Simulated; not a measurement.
# LiCs2F6Ga, PBEsol: a self-consistent calculation at fixed positions

Program: an electronic-structure code (development build), plane waves with its own PAW datasets. The cell is strained, with displaced atoms. It was generated, and needn't be a real material.

## Input

Lengths are in Å, energies in eV and positions fractional. Keys for the starting density, mixing and convergence are left out.

```yaml
crystal:
  lattice:
    - [3.075069, 5.526464, -0.008733]
    - [-3.037829, 5.504964, 0.041969]
    - [-0.041266, 0.015618, 5.051675]
  atoms:
    - { symbol: Li, position: [0.99772, 0.012056, 0.498427] }
    - { symbol: Cs, position: [0.327771, 0.335944, 0.268053] }
    - { symbol: Cs, position: [0.674065, 0.658236, 0.729216] }
    - { symbol: F, position: [0.137507, 0.145633, 0.761401] }
    - { symbol: F, position: [0.72335, 0.139907, 0.75747] }
    - { symbol: F, position: [0.142701, 0.720024, 0.762005] }
    - { symbol: F, position: [0.285939, 0.850376, 0.234849] }
    - { symbol: F, position: [0.869903, 0.854634, 0.227671] }
    - { symbol: F, position: [0.861337, 0.278142, 0.226296] }
    - { symbol: Ga, position: [0.011017, 0.990051, 0.993092] }
kpoints:
  mp_grid: { grid: [4, 4, 4], shift: [0.0, 0.5, 0.0] }
magnetization:
  spin_polarized: false
scf:
  occupations: { method: gaussian, width: 0.0277 }
  lower_state_search: "off"
hamiltonian:
  pseudopotentials: { kind: paw }
  xc: pbesol
basis:
  ecutwfc: 420
```

## Result

- Free energy: -19932.0542 eV per cell, -1993.2054 eV per atom (its zero depends on the PAW datasets)
- Energy extrapolated to zero smearing: -19932.0542 eV per cell
- Valence electrons: 76
- k-points at the start of the run: 32
- Spin: not polarised

Electrons near each atom are the smooth valence density's integral over a sphere (radii in Å: Li 1.40, Cs 1.40, F 0.96, Ga 1.40). The spheres may overlap, only waves up to 11 Å⁻¹ are summed, and the values aren't ionic charges.

| Atom | Electrons |
|---|---|
| Li 1 | 3.69 |
| Cs 2 | 6.68 |
| Cs 3 | 6.68 |
| F 4 | 6.70 |
| F 5 | 6.70 |
| F 6 | 6.71 |
| F 7 | 6.70 |
| F 8 | 6.70 |
| F 9 | 6.70 |
| Ga 10 | 13.17 |

Long-wave Fourier components of the smooth valence density, as its integral over the cell times exp(-iG·r), in electrons:

| h k l | d, Å | Re | Im |
|---|---|---|---|
| 1 1 0 | 5.516 | 22.0 | -0.29 |
| 1 0 0 | 5.362 | 22.3 | -0.91 |
| 0 1 0 | 5.331 | 20.7 | 0.60 |
| 0 0 1 | 5.051 | 10.9 | 0.55 |
| 1 1 1 | 3.737 | 10.4 | 0.29 |
| 1 1 -1 | 3.714 | 8.63 | -0.33 |
| 0 1 1 | 3.699 | 9.34 | 1.38 |
| 1 0 -1 | 3.698 | 10.8 | -0.95 |
| 1 0 1 | 3.656 | 8.72 | 0.08 |
| 0 1 -1 | 3.635 | 9.09 | 0.32 |
| 2 1 0 | 3.161 | 9.46 | -0.23 |
| 1 2 0 | 3.141 | 8.95 | 1.07 |
| 1 -1 0 | 3.056 | 8.43 | -0.64 |
| 2 2 0 | 2.758 | -5.14 | 0.10 |

This state isn't known to be the ground state.
